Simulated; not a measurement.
# LiO2Ti2, a composed functional: a self-consistent calculation at fixed positions

Program: an electronic-structure code (development build), plane waves with its own PAW datasets. The system is an isolated atom, molecule or cluster in a periodic box.

## Input

Lengths are in Å, energies in eV and positions fractional. Keys for the starting density, mixing and convergence are left out.

```yaml
crystal:
  lattice:
    - [10.487531, 0.0, 0.0]
    - [0.0, 9.133727, 0.0]
    - [0.0, 0.0, 10.244108]
  atoms:
    - { symbol: Li, position: [0.364586325, 0.396178481, 0.654175368] }
    - { symbol: O, position: [0.337797783, 0.558172528, 0.516186829] }
    - { symbol: Ti, position: [0.478528937, 0.612133703, 0.397182051] }
    - { symbol: O, position: [0.53367342, 0.409689461, 0.345824632] }
    - { symbol: Ti, position: [0.662202217, 0.387866297, 0.490438425] }
kpoints:
  mp_grid: { grid: [1, 1, 1], shift: [0.0, 0.0, 0.0] }
magnetization:
  spin_polarized: false
scf:
  occupations: { method: gaussian, width: 0.0555 }
  lower_state_search: "off"
hamiltonian:
  pseudopotentials: { kind: paw }
  xc: { exchange: r2scan, correlation: pbe }
basis:
  ecutwfc: 500
```

## Result

- Free energy: -6344.3541 eV per cell, -1268.8708 eV per atom (its zero depends on the PAW datasets)
- Energy extrapolated to zero smearing: -6344.3385 eV per cell
- Valence electrons: 39
- k-points at the start of the run: 1
- Spin: not polarised

Electrons near each atom are the smooth valence density's integral over a sphere (radii in Å: Li 1.40, O 0.95, Ti 1.40). The spheres may overlap, only waves up to 11 Å⁻¹ are summed, and the values aren't ionic charges.

| Atom | Electrons |
|---|---|
| Li 1 | 2.36 |
| O 2 | 5.55 |
| Ti 3 | 10.79 |
| O 4 | 5.60 |
| Ti 5 | 10.56 |

Long-wave Fourier components of the smooth valence density, as its integral over the cell times exp(-iG·r), in electrons:

| h k l | d, Å | Re | Im |
|---|---|---|---|
| 1 0 0 | 10.488 | -27.9 | 2.29 |
| 0 0 1 | 10.244 | -31.3 | -9.59 |
| 0 1 0 | 9.134 | -29.8 | -2.64 |
| 1 0 1 | 7.328 | 24.0 | 7.19 |
| 1 0 -1 | 7.328 | 18.8 | -12.0 |
| 1 1 0 | 6.888 | 29.4 | -0.56 |
| 1 -1 0 | 6.888 | 13.2 | -0.78 |
| 0 1 1 | 6.817 | 25.7 | 9.09 |
| 0 1 -1 | 6.817 | 22.3 | -5.54 |
| 1 1 1 | 5.716 | -27.8 | -8.05 |
| 1 1 -1 | 5.716 | -20.2 | 10.5 |
| 1 -1 1 | 5.716 | -9.32 | -5.05 |
| 1 -1 -1 | 5.716 | -8.18 | 5.80 |
| 2 0 0 | 5.244 | 7.35 | -1.40 |

This state isn't known to be the ground state.
